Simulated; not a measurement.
# Se6Sn2Cu3, r2SCAN +U: a self-consistent calculation at fixed positions

Program: an electronic-structure code (development build), plane waves with its own PAW datasets. The cell is a crystal's, with a point defect. It was generated, and needn't be a real material.

## Input

Lengths are in Å, energies in eV and positions fractional. Keys for the starting density, mixing and convergence are left out.

```yaml
crystal:
  lattice:
    - [3.517152, 5.984978, -0.081323]
    - [3.534858, -5.995216, -0.060811]
    - [2.444604, 0.007811, -6.669491]
  atoms:
    - { symbol: Se, position: [0.751445, 0.309129, 0.048325] }
    - { symbol: Se, position: [0.318981, 0.84849, 0.508184] }
    - { symbol: Sn, position: [0.470069, 0.251734, 0.883598] }
    - { symbol: Sn, position: [0.273267, 0.45167, 0.413089] }
    - { symbol: Se, position: [0.107881, 0.905196, 0.016536] }
    - { symbol: Se, position: [0.93035, 0.117135, 0.468129] }
    - { symbol: Cu, position: [0.93308, 0.791694, 0.366919] }
    - { symbol: Cu, position: [0.623755, 0.132609, 0.374405] }
    - { symbol: Cu, position: [0.126228, 0.634101, 0.83257] }
    - { symbol: Se, position: [0.411261, 0.572858, 0.966234] }
    - { symbol: Se, position: [0.574701, 0.442255, 0.471095] }
kpoints:
  mp_grid: { grid: [3, 3, 3], shift: [0.5, 0.0, 0.5] }
magnetization:
  spin_polarized: false
scf:
  occupations: { method: fermi_dirac }
  lower_state_search: "off"
hamiltonian:
  pseudopotentials: { kind: paw }
  xc: r2scan
  hubbard:
    projectors: all-electron-ortho-atomic
    sites: [{ species: Cu, l: d, u_eff: 6.32 }]
basis:
  ecutwfc: 500
```

## Result

- Free energy: -64836.8065 eV per cell, -5894.2551 eV per atom (its zero depends on the PAW datasets)
- Energy extrapolated to zero smearing: -64836.7209 eV per cell
- Valence electrons: 181
- k-points at the start of the run: 14
- Spin: not polarised

Electrons near each atom are the smooth valence density's integral over a sphere (radii in Å: Se 1.40, Sn 1.40, Cu 1.40). The spheres may overlap, only waves up to 11 Å⁻¹ are summed, and the values aren't ionic charges.

| Atom | Electrons |
|---|---|
| Se 1 | 15.30 |
| Se 2 | 15.53 |
| Sn 3 | 12.39 |
| Sn 4 | 12.45 |
| Se 5 | 15.20 |
| Se 6 | 15.22 |
| Cu 7 | 18.51 |
| Cu 8 | 19.43 |
| Cu 9 | 18.71 |
| Se 10 | 14.94 |
| Se 11 | 15.36 |

Eigenvalues of the Hubbard occupation matrices (for one spin):

- Cu 7 3d: 0.98 0.99 0.99 0.99 0.99
- Cu 8 3d: 0.97 0.98 0.98 0.99 0.99
- Cu 9 3d: 0.96 0.98 0.99 0.99 1.00

Long-wave Fourier components of the smooth valence density, as its integral over the cell times exp(-iG·r), in electrons:

| h k l | d, Å | Re | Im |
|---|---|---|---|
| 0 0 1 | 6.619 | -17.3 | -16.2 |
| 1 -1 0 | 5.990 | -17.1 | -22.9 |
| 0 1 0 | 5.772 | -7.03 | 0.02 |
| 1 0 0 | 5.753 | -3.80 | -9.36 |
| 0 1 1 | 5.253 | -28.6 | -14.8 |
| 1 0 1 | 5.251 | 30.1 | -16.5 |
| 1 -1 1 | 4.449 | -9.92 | -22.6 |
| 1 -1 -1 | 4.434 | -5.59 | -2.80 |
| 0 1 -1 | 3.795 | -8.24 | 19.5 |
| 1 0 -1 | 3.784 | -23.2 | -10.6 |
| 1 1 1 | 3.491 | 12.5 | -7.71 |
| 1 -2 0 | 3.419 | -19.9 | -18.5 |
| 2 -1 0 | 3.407 | 16.9 | -2.54 |
| 1 0 2 | 3.372 | -8.70 | -6.18 |

This state isn't known to be the ground state.
